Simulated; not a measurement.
# K4Ag2Sb2, a composed functional: a self-consistent calculation at fixed positions

Program: an electronic-structure code (development build), plane waves with its own PAW datasets. The cell is strained, with displaced atoms. It was generated, and needn't be a real material.

## Input

Lengths are in Å, energies in eV and positions fractional. Keys for the starting density, mixing and convergence are left out.

```yaml
crystal:
  lattice:
    - [5.367247, 4.236111, -0.050868]
    - [5.378849, -4.250722, -0.024812]
    - [0.045524, 0.019739, -6.189256]
  atoms:
    - { symbol: K, position: [0.709287, 0.913549, 0.728911] }
    - { symbol: K, position: [0.30365, 0.015265, 0.288772] }
    - { symbol: K, position: [0.02381, 0.591919, 0.266818] }
    - { symbol: K, position: [0.999649, 0.306032, 0.721271] }
    - { symbol: Ag, position: [0.517862, 0.511848, 0.971026] }
    - { symbol: Ag, position: [0.513004, 0.50027, 0.487743] }
    - { symbol: Sb, position: [0.275474, 0.740494, 0.723946] }
    - { symbol: Sb, position: [0.808751, 0.1912, 0.244987] }
kpoints:
  mp_grid: { grid: [2, 2, 2], shift: [0, 0, 0] }
magnetization:
  spin_polarized: false
scf:
  occupations: { method: fermi_dirac }
hamiltonian:
  pseudopotentials: { kind: paw }
  xc:
    exchange: pbe
    correlation: pbe
    exx: [{ coeff: 0.164, omega: 0.42 }, { coeff: 0.112 }]
basis:
  ecutwfc: 420
```

## Result

The hybrid ran on the mesh above. Its free energy and density were then corrected to a 3×3×3 mesh, by adding the change that a PBE run showed between the two meshes.

- Free energy: -34314.9418 eV per cell, -4289.3677 eV per atom (its zero depends on the PAW datasets)
- Valence electrons: 104
- k-points at the start of the run: 8
- Spin: not polarised

Electrons near each atom are the smooth valence density's integral over a sphere (radii in Å: K 1.40, Ag 1.40, Sb 1.40). The spheres may overlap, only waves up to 11 Å⁻¹ are summed, and the values aren't ionic charges.

| Atom | Electrons |
|---|---|
| K 1 | 7.83 |
| K 2 | 7.84 |
| K 3 | 7.84 |
| K 4 | 7.84 |
| Ag 5 | 18.06 |
| Ag 6 | 18.10 |
| Sb 7 | 13.28 |
| Sb 8 | 13.09 |

Long-wave Fourier components of the smooth valence density, as the integral over the cell of the density times exp(-iG·r), in electrons:

| h k l | d, Å | Re | Im |
|---|---|---|---|
| 0 1 0 | 6.669 | -25.5 | 2.37 |
| 1 0 0 | 6.651 | -21.1 | 1.74 |
| 0 0 1 | 6.189 | -6.90 | 1.64 |
| 1 1 0 | 5.373 | 42.2 | -9.20 |
| 1 0 1 | 4.562 | 8.38 | -3.80 |
| 0 1 1 | 4.545 | -17.9 | -4.78 |
| 0 1 -1 | 4.527 | 16.2 | 3.36 |
| 1 0 -1 | 4.500 | -9.17 | 10.7 |
| 1 -1 0 | 4.243 | 3.17 | 11.7 |
| 1 1 1 | 4.086 | 1.77 | 2.09 |
| 1 1 -1 | 4.028 | -1.31 | -1.88 |
| 1 -1 1 | 3.510 | -11.5 | 5.70 |
| 1 -1 -1 | 3.490 | 16.0 | -4.99 |
| 0 2 0 | 3.334 | 16.3 | -7.35 |

This state isn't known to be the ground state.
